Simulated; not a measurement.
# Ca4Ga4Pt4, a composed functional: a self-consistent calculation at fixed positions

Program: an electronic-structure code (development build), plane waves with its own PAW datasets. The cell is disordered. It was generated, and needn't be a real material.

## Input

Lengths are in Å, energies in eV and positions fractional. Keys for the starting density, mixing and convergence are left out.

```yaml
crystal:
  lattice:
    - [7.313734, 0.687694, -1.219936]
    - [0.30782, 4.659143, 0.553326]
    - [1.268515, 0.493455, 7.60692]
  atoms:
    - { symbol: Ca, position: [0.580842, 0.768373, 0.148021] }
    - { symbol: Ca, position: [0.83403, 0.257979, 0.004748] }
    - { symbol: Ca, position: [0.563257, 0.693672, 0.721803] }
    - { symbol: Ca, position: [0.150346, 0.707691, 0.961077] }
    - { symbol: Ga, position: [0.689232, 0.351298, 0.464037] }
    - { symbol: Ga, position: [0.177061, 0.835406, 0.307791] }
    - { symbol: Ga, position: [0.877559, 0.989226, 0.70088] }
    - { symbol: Ga, position: [0.847816, 0.86856, 0.397495] }
    - { symbol: Pt, position: [0.037997, 0.459948, 0.659393] }
    - { symbol: Pt, position: [0.343516, 0.302858, 0.466877] }
    - { symbol: Pt, position: [0.007422, 0.376718, 0.321338] }
    - { symbol: Pt, position: [0.351246, 0.20465, 0.832469] }
kpoints:
  mp_grid: { grid: [3, 4, 3], shift: [0.0, 0.5, 0.5] }
magnetization:
  spin_polarized: false
scf:
  occupations: { method: gaussian, width: 0.096 }
  lower_state_search: "off"
hamiltonian:
  pseudopotentials: { kind: paw }
  xc: { exchange: { rpbe: 0.25, slater: 0.75 }, correlation: lyp }
basis:
  ecutwfc: 420
```

## Result

- Free energy: -70830.5241 eV per cell, -5902.5437 eV per atom (its zero depends on the PAW datasets)
- Energy extrapolated to zero smearing: -70830.5076 eV per cell
- Valence electrons: 164
- k-points at the start of the run: 18
- Spin: not polarised

Electrons near each atom are the smooth valence density's integral over a sphere (radii in Å: Ca 1.40, Ga 1.40, Pt 1.40). The spheres may overlap, only waves up to 11 Å⁻¹ are summed, and the values aren't ionic charges.

| Atom | Electrons |
|---|---|
| Ca 1 | 8.48 |
| Ca 2 | 8.56 |
| Ca 3 | 8.52 |
| Ca 4 | 8.57 |
| Ga 5 | 12.22 |
| Ga 6 | 12.02 |
| Ga 7 | 12.23 |
| Ga 8 | 12.29 |
| Pt 9 | 16.98 |
| Pt 10 | 16.88 |
| Pt 11 | 17.07 |
| Pt 12 | 16.87 |

Long-wave Fourier components of the smooth valence density, as the integral over the cell of the density times exp(-iG·r), in electrons:

| h k l | d, Å | Re | Im |
|---|---|---|---|
| 0 0 1 | 7.586 | -32.4 | 3.77 |
| 1 0 0 | 7.375 | 23.8 | -4.92 |
| 1 0 -1 | 5.343 | -13.5 | 2.29 |
| 1 0 1 | 5.234 | -7.30 | -13.5 |
| 0 1 0 | 4.572 | -11.4 | -17.7 |
| 0 1 1 | 4.295 | 22.9 | 14.1 |
| 1 1 0 | 4.151 | -13.9 | 9.97 |
| 1 1 1 | 3.918 | -4.65 | -23.9 |
| 0 0 2 | 3.793 | -8.06 | 24.1 |
| 2 0 0 | 3.688 | 1.79 | 11.0 |
| 1 -1 0 | 3.666 | 2.04 | 4.14 |
| 0 1 -1 | 3.622 | 0.56 | 11.5 |
| 1 -1 -1 | 3.535 | -9.46 | -8.24 |
| 1 1 -1 | 3.416 | 16.1 | -0.77 |

This state isn't known to be the ground state.
